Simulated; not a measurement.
# In2Li2O4, PBE: a self-consistent calculation at fixed positions

Program: an electronic-structure code (development build), plane waves with its own PAW datasets. The cell is strained, with displaced atoms. It was generated, and needn't be a real material.

## Input

Lengths are in Å, energies in eV and positions fractional. Keys for the starting density, mixing and convergence are left out.

```yaml
crystal:
  lattice:
    - [0.002776, 4.40012, -0.005663]
    - [4.397558, 0.002776, 0.013874]
    - [2.185355, 2.207494, -4.659977]
  atoms:
    - { symbol: In, position: [0.024866, 0.013198, 0.992509] }
    - { symbol: In, position: [0.750794, 0.185839, 0.547573] }
    - { symbol: Li, position: [0.458505, 0.521999, 0.045489] }
    - { symbol: Li, position: [0.255474, 0.707782, 0.523749] }
    - { symbol: O, position: [0.212123, 0.293241, 0.540355] }
    - { symbol: O, position: [0.992902, 0.517076, 0.008683] }
    - { symbol: O, position: [0.529358, 0.038512, 0.010723] }
    - { symbol: O, position: [0.783929, 0.804843, 0.47503] }
kpoints:
  mp_grid: { grid: [5, 5, 4], shift: [0.0, 0.5, 0.5] }
magnetization:
  spin_polarized: false
scf:
  occupations: { method: fermi_dirac }
  lower_state_search: "off"
hamiltonian:
  pseudopotentials: { kind: paw }
  xc: pbe
basis:
  ecutwfc: 420
```

## Result

- Free energy: -13877.0538 eV per cell, -1734.6317 eV per atom (its zero depends on the PAW datasets)
- Energy extrapolated to zero smearing: -13877.0538 eV per cell
- Valence electrons: 56
- k-points at the start of the run: 50
- Spin: not polarised

Electrons near each atom are the smooth valence density's integral over a sphere (radii in Å: In 1.40, Li 1.40, O 0.95). The spheres may overlap, only waves up to 11 Å⁻¹ are summed, and the values aren't ionic charges.

| Atom | Electrons |
|---|---|
| In 1 | 11.66 |
| In 2 | 11.87 |
| Li 3 | 2.94 |
| Li 4 | 3.41 |
| O 5 | 5.71 |
| O 6 | 5.63 |
| O 7 | 5.66 |
| O 8 | 5.73 |

Long-wave Fourier components of the smooth valence density, as the integral over the cell of the density times exp(-iG·r), in electrons:

| h k l | d, Å | Re | Im |
|---|---|---|---|
| 0 0 1 | 4.664 | 0.60 | 2.93 |
| 0 1 0 | 3.987 | 10.2 | -7.59 |
| 1 0 1 | 3.984 | 4.57 | -6.27 |
| 1 0 0 | 3.976 | 9.35 | 6.20 |
| 0 1 1 | 3.968 | 7.91 | 6.10 |
| 1 1 1 | 3.112 | -0.09 | -3.13 |
| 1 -1 0 | 3.108 | -0.02 | 5.70 |
| 1 -1 1 | 2.594 | -1.06 | -7.61 |
| 1 1 0 | 2.592 | 0.61 | 5.86 |
| 1 1 2 | 2.586 | 1.37 | 2.83 |
| 1 -1 -1 | 2.579 | 1.13 | -4.71 |
| 0 1 -1 | 2.546 | -0.71 | 2.28 |
| 1 0 2 | 2.542 | 6.60 | 4.88 |
| 1 0 -1 | 2.536 | 3.19 | -6.00 |

This state isn't known to be the ground state.
